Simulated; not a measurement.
# Ni2F4, Hartree-Fock: a self-consistent calculation at fixed positions

Program: an electronic-structure code (development build), plane waves with its own PAW datasets. The cell matches entry 2100985 of the Crystallography Open Database, at 1.002 times its volume per atom.

## Input

Lengths are in Å, energies in eV and positions fractional. Keys for the starting density, mixing and convergence are left out.

```yaml
crystal:
  lattice:
    - [4.65226653, 0.0, 0.0]
    - [0.0, 4.65226653, 0.0]
    - [0.0, 0.0, 3.08530208]
  atoms:
    - { symbol: Ni, position: [0.0, 0.0, 0.0], spin: 2.0 }
    - { symbol: Ni, position: [0.5, 0.5, 0.5], spin: -2.0 }
    - { symbol: F, position: [0.30356, 0.30356, 0.0], spin: 0.0 }
    - { symbol: F, position: [0.19644, 0.80356, 0.5], spin: 0.0 }
    - { symbol: F, position: [0.69644, 0.69644, 0.0], spin: 0.0 }
    - { symbol: F, position: [0.80356, 0.19644, 0.5], spin: 0.0 }
kpoints:
  mp_grid: { grid: [4, 4, 6], shift: [0, 0, 0] }
magnetization:
  spin_polarized: true
scf:
  occupations: { method: fermi_dirac, width: 0.1172 }
hamiltonian:
  pseudopotentials: { kind: paw }
  xc: hf
basis:
  ecutwfc: 420
```

## Result

- Free energy: -14810.9220 eV per cell, -2468.4870 eV per atom (its zero depends on the PAW datasets)
- Energy extrapolated to zero smearing: -14810.9220 eV per cell
- Valence electrons: 64
- k-points at the start of the run: 28
- Spin: collinear
- Total spin moment of the cell: about 0.0 μB

Electrons near each atom are the smooth valence density's integral over a sphere (radii in Å: Ni 1.38, F 0.96). The spheres may overlap, only waves up to 11 Å⁻¹ are summed, and the values aren't ionic charges. The spin moments are the program's own, from other spheres that don't overlap.

| Atom | Electrons | Spin moment, μB |
|---|---|---|
| Ni 1 | 17.40 | 1.88 |
| Ni 2 | 17.40 | -1.88 |
| F 3 | 6.89 | -0.02 |
| F 4 | 6.89 | 0.02 |
| F 5 | 6.89 | -0.02 |
| F 6 | 6.89 | 0.02 |

Long-wave Fourier components of the smooth valence density, as its integral over the cell times exp(-iG·r), in electrons:

| h k l | d, Å | Re | Im |
|---|---|---|---|
| 1 1 0 | 3.290 | 30.3 | 0.00 |
| 1 -1 0 | 3.290 | 30.3 | 0.00 |
| 0 1 1 | 2.571 | 18.2 | 0.00 |
| 0 1 -1 | 2.571 | 18.2 | 0.00 |
| 1 0 1 | 2.571 | 18.2 | 0.00 |
| 1 0 -1 | 2.571 | 18.2 | 0.00 |
| 0 2 0 | 2.326 | 8.84 | 0.00 |
| 2 0 0 | 2.326 | 8.84 | 0.00 |
| 1 1 1 | 2.250 | -16.3 | 0.00 |
| 1 1 -1 | 2.250 | -16.3 | 0.00 |
| 1 -1 1 | 2.250 | 16.3 | 0.00 |
| 1 -1 -1 | 2.250 | 16.3 | 0.00 |
| 1 2 0 | 2.081 | 9.98 | 0.00 |
| 1 -2 0 | 2.081 | -9.98 | 0.00 |

This state isn't known to be the ground state.
